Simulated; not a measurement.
# Tm2Pt4, r2SCAN: a self-consistent calculation at fixed positions

Program: an electronic-structure code (development build), plane waves with its own PAW datasets. The cell matches entry 2310232 of the Crystallography Open Database, at 0.977 times its volume per atom.

## Input

Lengths are in Å, energies in eV and positions fractional. Keys for the starting density, mixing and convergence are left out.

```yaml
crystal:
  lattice:
    - [0.0, 3.748687, 3.748687]
    - [3.748687, 0.0, 3.748687]
    - [3.748687, 3.748687, 0.0]
  atoms:
    - { symbol: Tm, position: [0.0, 0.0, 0.0] }
    - { symbol: Tm, position: [0.25, 0.25, 0.25] }
    - { symbol: Pt, position: [0.625, 0.625, 0.625] }
    - { symbol: Pt, position: [0.125, 0.625, 0.625] }
    - { symbol: Pt, position: [0.625, 0.625, 0.125] }
    - { symbol: Pt, position: [0.625, 0.125, 0.625] }
kpoints:
  mp_grid: { grid: [4, 4, 4], shift: [0.0, 0.0, 0.0] }
magnetization:
  spin_polarized: false
scf:
  occupations: { method: fermi_dirac }
  lower_state_search: standard
hamiltonian:
  pseudopotentials: { kind: paw }
  xc: r2scan
basis:
  ecutwfc: 500
```

## Result

- Free energy: -75997.9461 eV per cell, -12666.3243 eV per atom (its zero depends on the PAW datasets)
- Energy extrapolated to zero smearing: -75997.6063 eV per cell
- Valence electrons: 118
- k-points at the start of the run: 36 (the crystal's symmetry wasn't imposed)
- Spin: not polarised

Electrons near each atom are the smooth valence density's integral over a sphere (radii in Å: Tm 1.40, Pt 1.40). The spheres may overlap, only waves up to 11 Å⁻¹ are summed, and the values aren't ionic charges.

| Atom | Electrons |
|---|---|
| Tm 1 | 20.98 |
| Tm 2 | 20.98 |
| Pt 3 | 17.37 |
| Pt 4 | 17.37 |
| Pt 5 | 17.37 |
| Pt 6 | 17.36 |

Long-wave Fourier components of the smooth valence density, as its integral over the cell times exp(-iG·r), in electrons:

| h k l | d, Å | Re | Im |
|---|---|---|---|
| 0 1 0 | 4.329 | -1.14 | 1.14 |
| 1 0 0 | 4.329 | -1.14 | 1.14 |
| 1 1 1 | 4.329 | -1.14 | -1.14 |
| 0 0 1 | 4.329 | -1.14 | 1.14 |
| 1 1 2 | 2.651 | 29.1 | 0.00 |
| 1 2 1 | 2.651 | 29.1 | 0.00 |
| 1 -1 0 | 2.651 | 29.1 | 0.00 |
| 2 1 1 | 2.651 | 29.1 | 0.00 |
| 0 1 -1 | 2.651 | 29.1 | 0.00 |
| 1 0 -1 | 2.651 | 29.1 | 0.00 |
| 0 1 2 | 2.260 | 24.0 | 24.0 |
| 0 2 1 | 2.260 | 24.0 | 24.0 |
| 1 0 2 | 2.260 | 24.0 | 24.0 |
| 1 2 2 | 2.260 | 24.0 | -24.0 |

This state isn't known to be the ground state.
